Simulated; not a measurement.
# AgCrSe2, r2SCAN: a self-consistent calculation at fixed positions

Program: an electronic-structure code (development build), plane waves with its own PAW datasets. The cell is strained, with displaced atoms. It was generated, and needn't be a real material.

## Input

Lengths are in Å, energies in eV and positions fractional. Keys for the starting density, mixing and convergence are left out.

```yaml
crystal:
  lattice:
    - [1.764982, 3.065293, -0.013222]
    - [-1.825809, 3.100412, -0.054408]
    - [0.099434, -2.13028, 6.86897]
  atoms:
    - { symbol: Ag, position: [0.192061, 0.14886, 0.449792] }
    - { symbol: Cr, position: [0.975802, 0.021216, 0.990568] }
    - { symbol: Se, position: [0.26914, 0.23883, 0.793743] }
    - { symbol: Se, position: [0.703464, 0.742948, 0.180777] }
kpoints:
  mp_grid: { grid: [6, 6, 3], shift: [0.5, 0.0, 0.5] }
magnetization:
  spin_polarized: false
scf:
  occupations: { method: fermi_dirac }
  lower_state_search: "off"
hamiltonian:
  pseudopotentials: { kind: paw }
  xc: r2scan
basis:
  ecutwfc: 500
```

## Result

- Free energy: -21942.9706 eV per cell, -5485.7427 eV per atom (its zero depends on the PAW datasets)
- Energy extrapolated to zero smearing: -21942.8733 eV per cell
- Valence electrons: 65
- k-points at the start of the run: 54
- Spin: not polarised

Electrons near each atom are the smooth valence density's integral over a sphere (radii in Å: Ag 1.40, Cr 1.40, Se 1.40). The spheres may overlap, only waves up to 11 Å⁻¹ are summed, and the values aren't ionic charges.

| Atom | Electrons |
|---|---|
| Ag 1 | 18.11 |
| Cr 2 | 13.61 |
| Se 3 | 15.31 |
| Se 4 | 15.32 |

Long-wave Fourier components of the smooth valence density, as its integral over the cell times exp(-iG·r), in electrons:

| h k l | d, Å | Re | Im |
|---|---|---|---|
| 0 0 1 | 6.844 | 6.40 | -3.79 |
| 0 0 2 | 3.422 | 3.54 | 6.45 |
| 0 1 0 | 3.079 | 17.4 | -11.6 |
| 1 1 -1 | 3.057 | 15.9 | 7.46 |
| 1 0 0 | 3.046 | 9.42 | -10.9 |
| 0 1 -1 | 3.018 | -15.2 | 10.7 |
| 1 0 -1 | 2.940 | -12.7 | 13.2 |
| 1 1 0 | 2.934 | -18.3 | -13.3 |
| 1 1 -2 | 2.668 | 15.2 | -5.33 |
| 1 0 1 | 2.649 | 17.8 | 13.5 |
| 0 1 1 | 2.635 | 17.8 | 8.54 |
| 0 1 -2 | 2.526 | -4.62 | -11.8 |
| 1 0 -2 | 2.452 | -3.82 | -9.35 |
| 1 1 1 | 2.440 | 1.17 | 8.72 |

This state isn't known to be the ground state.
